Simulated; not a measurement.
# C6Sc2Al6, PBEsol: a self-consistent calculation at fixed positions

Program: an electronic-structure code (development build), plane waves with its own PAW datasets. The cell is strained, with displaced atoms. It was generated, and needn't be a real material.

## Input

Lengths are in Å, energies in eV and positions fractional. Keys for the starting density, mixing and convergence are left out.

```yaml
crystal:
  lattice:
    - [3.367147, 0.004371, 0.007915]
    - [-1.679788, 2.898715, 0.005108]
    - [0.039576, 0.052344, 16.832482]
  atoms:
    - { symbol: C, position: [0.329045, 0.685845, 0.259538] }
    - { symbol: C, position: [0.674498, 0.385868, 0.748087] }
    - { symbol: C, position: [0.318512, 0.643879, 0.588567] }
    - { symbol: C, position: [0.626514, 0.33263, 0.073409] }
    - { symbol: C, position: [0.37526, 0.697072, 0.916535] }
    - { symbol: C, position: [0.636415, 0.36025, 0.422849] }
    - { symbol: Sc, position: [0.995714, 0.039398, 0.993461] }
    - { symbol: Sc, position: [0.930309, 0.946034, 0.498535] }
    - { symbol: Al, position: [0.35157, 0.690616, 0.137684] }
    - { symbol: Al, position: [0.624333, 0.314646, 0.625816] }
    - { symbol: Al, position: [0.299938, 0.65009, 0.368725] }
    - { symbol: Al, position: [0.666951, 0.317619, 0.866877] }
    - { symbol: Al, position: [0.33731, 0.62789, 0.763789] }
    - { symbol: Al, position: [0.656094, 0.279447, 0.259233] }
kpoints:
  mp_grid: { grid: [6, 6, 1], shift: [0.0, 0.5, 0.5] }
magnetization:
  spin_polarized: false
scf:
  occupations: { method: fermi_dirac }
  lower_state_search: "off"
hamiltonian:
  pseudopotentials: { kind: paw }
  xc: pbesol
basis:
  ecutwfc: 420
```

## Result

- Free energy: -8852.0136 eV per cell, -632.2867 eV per atom (its zero depends on the PAW datasets)
- Energy extrapolated to zero smearing: -8852.0093 eV per cell
- Valence electrons: 64
- k-points at the start of the run: 18
- Spin: not polarised

Electrons near each atom are the smooth valence density's integral over a sphere (radii in Å: C 1.06, Sc 1.40, Al 1.40). The spheres may overlap, only waves up to 11 Å⁻¹ are summed, and the values aren't ionic charges.

| Atom | Electrons |
|---|---|
| C 1 | 4.25 |
| C 2 | 4.14 |
| C 3 | 3.86 |
| C 4 | 3.70 |
| C 5 | 3.87 |
| C 6 | 3.83 |
| Sc 7 | 9.91 |
| Sc 8 | 9.91 |
| Al 9 | 2.46 |
| Al 10 | 2.84 |
| Al 11 | 3.01 |
| Al 12 | 2.93 |
| Al 13 | 3.15 |
| Al 14 | 3.15 |

Long-wave Fourier components of the smooth valence density, as its integral over the cell times exp(-iG·r), in electrons:

| h k l | d, Å | Re | Im |
|---|---|---|---|
| 0 0 1 | 16.832 | -0.29 | 0.72 |
| 0 0 2 | 8.416 | 15.0 | 2.03 |
| 0 0 3 | 5.611 | 0.86 | 1.13 |
| 0 0 4 | 4.208 | 14.2 | 0.27 |
| 0 0 5 | 3.366 | -0.34 | -0.16 |
| 1 0 0 | 2.916 | 2.02 | 2.35 |
| 1 -1 0 | 2.909 | 5.48 | 1.54 |
| 0 1 0 | 2.901 | 2.85 | 1.39 |
| 1 0 1 | 2.876 | -1.17 | -1.72 |
| 1 0 -1 | 2.869 | 1.03 | -2.25 |
| 1 -1 1 | 2.867 | -0.05 | 1.94 |
| 1 -1 -1 | 2.866 | -0.62 | 0.34 |
| 0 1 1 | 2.862 | 1.67 | -4.29 |
| 0 1 -1 | 2.856 | 0.72 | -2.62 |

This state isn't known to be the ground state.
